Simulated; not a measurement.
# Bi4Ba7Sb8, r2SCAN: a self-consistent calculation at fixed positions

Program: an electronic-structure code (development build), plane waves with its own PAW datasets. The cell is a crystal's, with a point defect. It was generated, and needn't be a real material.

## Input

Lengths are in Å, energies in eV and positions fractional. Keys for the starting density, mixing and convergence are left out.

```yaml
crystal:
  lattice:
    - [-2.456096, 11.591031, 4.995757]
    - [7.262828, -3.898567, 5.025878]
    - [2.417055, 3.874178, -5.039159]
  atoms:
    - { symbol: Bi, position: [0.996756, 0.996141, 0.997722] }
    - { symbol: Bi, position: [0.00275, 0.499751, 0.50711] }
    - { symbol: Bi, position: [0.50094, 0.002689, 0.506591] }
    - { symbol: Bi, position: [0.495154, 0.497502, 0.003062] }
    - { symbol: Ba, position: [0.362057, 0.113125, 0.027548] }
    - { symbol: Ba, position: [0.361142, 0.606765, 0.524634] }
    - { symbol: Ba, position: [0.86481, 0.119766, 0.533074] }
    - { symbol: Ba, position: [0.85819, 0.602949, 0.02466] }
    - { symbol: Ba, position: [0.14125, 0.393318, 0.974255] }
    - { symbol: Ba, position: [0.141266, 0.89314, 0.47374] }
    - { symbol: Ba, position: [0.633621, 0.890484, 0.96897] }
    - { symbol: Sb, position: [0.348427, 0.252023, 0.605945] }
    - { symbol: Sb, position: [0.3503, 0.750972, 0.099385] }
    - { symbol: Sb, position: [0.850212, 0.244885, 0.096399] }
    - { symbol: Sb, position: [0.8509, 0.748085, 0.600233] }
    - { symbol: Sb, position: [0.14592, 0.245124, 0.406246] }
    - { symbol: Sb, position: [0.147463, 0.743777, 0.895023] }
    - { symbol: Sb, position: [0.647083, 0.251317, 0.900877] }
    - { symbol: Sb, position: [0.650642, 0.748831, 0.396555] }
kpoints:
  mp_grid: { grid: [2, 2, 3], shift: [0.5, 0.0, 0.5] }
magnetization:
  spin_polarized: false
scf:
  occupations: { method: fermi_dirac }
  lower_state_search: "off"
hamiltonian:
  pseudopotentials: { kind: paw }
  xc: r2scan
basis:
  ecutwfc: 500
```

## Result

- Free energy: -143404.9153 eV per cell, -7547.6271 eV per atom (its zero depends on the PAW datasets)
- Energy extrapolated to zero smearing: -143404.7674 eV per cell
- Valence electrons: 250
- k-points at the start of the run: 6
- Spin: not polarised

Electrons near each atom are the smooth valence density's integral over a sphere (radii in Å: Bi 1.40, Ba 1.40, Sb 1.40). The spheres may overlap, only waves up to 11 Å⁻¹ are summed, and the values aren't ionic charges.

| Atom | Electrons |
|---|---|
| Bi 1 | 12.78 |
| Bi 2 | 12.79 |
| Bi 3 | 12.76 |
| Bi 4 | 12.76 |
| Ba 5 | 7.35 |
| Ba 6 | 7.35 |
| Ba 7 | 7.35 |
| Ba 8 | 7.34 |
| Ba 9 | 7.35 |
| Ba 10 | 7.35 |
| Ba 11 | 7.34 |
| Sb 12 | 13.08 |
| Sb 13 | 13.10 |
| Sb 14 | 13.07 |
| Sb 15 | 13.05 |
| Sb 16 | 13.11 |
| Sb 17 | 13.10 |
| Sb 18 | 13.04 |
| Sb 19 | 13.05 |

Long-wave Fourier components of the smooth valence density, as its integral over the cell times exp(-iG·r), in electrons:

| h k l | d, Å | Re | Im |
|---|---|---|---|
| 1 0 0 | 12.224 | 5.91 | -7.57 |
| 0 1 0 | 8.712 | 5.58 | 4.26 |
| 1 -1 0 | 8.224 | -0.17 | 8.71 |
| 0 0 1 | 6.364 | 7.49 | 3.86 |
| 1 1 0 | 6.331 | -7.06 | 2.28 |
| 0 1 -1 | 6.160 | -7.27 | -3.00 |
| 1 -1 1 | 6.145 | 9.17 | -8.15 |
| 2 0 0 | 6.112 | 10.9 | 7.45 |
| 2 -1 0 | 5.795 | -4.81 | -4.17 |
| 1 0 1 | 5.782 | -5.89 | 6.10 |
| 1 0 -1 | 5.516 | -5.34 | 5.23 |
| 1 1 -1 | 5.025 | 101 | 1.81 |
| 2 -1 1 | 5.000 | 4.58 | 4.79 |
| 2 0 1 | 4.540 | 0.08 | -2.80 |

This state isn't known to be the ground state.
